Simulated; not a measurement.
# Nb2B2O8, PBE: a self-consistent calculation at fixed positions

Program: an electronic-structure code (development build), plane waves with its own PAW datasets. The cell is disordered. It was generated, and needn't be a real material.

## Input

Lengths are in Å, energies in eV and positions fractional. Keys for the starting density, mixing and convergence are left out.

```yaml
crystal:
  lattice:
    - [4.787535, -0.137702, -0.068555]
    - [-0.421024, 4.796914, -0.244223]
    - [-0.735618, -0.916601, 4.856245]
  atoms:
    - { symbol: Nb, position: [0.493976, 0.77324, 0.474471] }
    - { symbol: Nb, position: [0.987395, 0.320587, 0.507073] }
    - { symbol: B, position: [0.507626, 0.30921, 0.636602] }
    - { symbol: B, position: [0.828285, 0.127199, 0.898605] }
    - { symbol: O, position: [0.350768, 0.276694, 0.231982] }
    - { symbol: O, position: [0.999552, 0.798396, 0.297786] }
    - { symbol: O, position: [0.212092, 0.113308, 0.883516] }
    - { symbol: O, position: [0.531093, 0.707587, 0.940659] }
    - { symbol: O, position: [0.976039, 0.791807, 0.781358] }
    - { symbol: O, position: [0.231328, 0.522586, 0.015266] }
    - { symbol: O, position: [0.598544, 0.053875, 0.149946] }
    - { symbol: O, position: [0.57797, 0.372552, 0.020392] }
kpoints:
  mp_grid: { grid: [4, 4, 4], shift: [0.0, 0.0, 0.5] }
magnetization:
  spin_polarized: false
scf:
  occupations: { method: fermi_dirac }
  lower_state_search: "off"
hamiltonian:
  pseudopotentials: { kind: paw }
  xc: pbe
basis:
  ecutwfc: 420
```

## Result

- Free energy: -13923.9298 eV per cell, -1160.3275 eV per atom (its zero depends on the PAW datasets)
- Energy extrapolated to zero smearing: -13923.8228 eV per cell
- Valence electrons: 80
- k-points at the start of the run: 32
- Spin: not polarised

Electrons near each atom are the smooth valence density's integral over a sphere (radii in Å: Nb 1.40, B 1.15, O 0.95). The spheres may overlap, only waves up to 11 Å⁻¹ are summed, and the values aren't ionic charges.

| Atom | Electrons |
|---|---|
| Nb 1 | 11.00 |
| Nb 2 | 11.05 |
| B 3 | 2.65 |
| B 4 | 2.62 |
| O 5 | 5.58 |
| O 6 | 5.43 |
| O 7 | 5.49 |
| O 8 | 5.45 |
| O 9 | 5.48 |
| O 10 | 5.46 |
| O 11 | 5.59 |
| O 12 | 5.61 |

Long-wave Fourier components of the smooth valence density, as the integral over the cell of the density times exp(-iG·r), in electrons:

| h k l | d, Å | Re | Im |
|---|---|---|---|
| 0 0 1 | 4.790 | 3.32 | -3.38 |
| 1 0 0 | 4.674 | -5.72 | -4.83 |
| 0 1 0 | 4.648 | -1.28 | -0.64 |
| 0 1 -1 | 3.829 | 1.98 | -2.74 |
| 1 0 -1 | 3.709 | -7.75 | -9.29 |
| 1 -1 0 | 3.585 | 3.74 | 6.10 |
| 1 0 1 | 3.071 | -8.48 | 2.85 |
| 1 1 0 | 3.067 | -2.63 | 1.37 |
| 1 1 -1 | 2.994 | -4.10 | 9.42 |
| 0 1 1 | 2.994 | -3.48 | -2.90 |
| 1 -1 1 | 2.931 | 6.11 | -4.81 |
| 1 -1 -1 | 2.813 | 5.92 | -10.2 |
| 0 0 2 | 2.395 | 9.03 | 4.49 |
| 0 1 -2 | 2.375 | -1.94 | -4.23 |

This state isn't known to be the ground state.
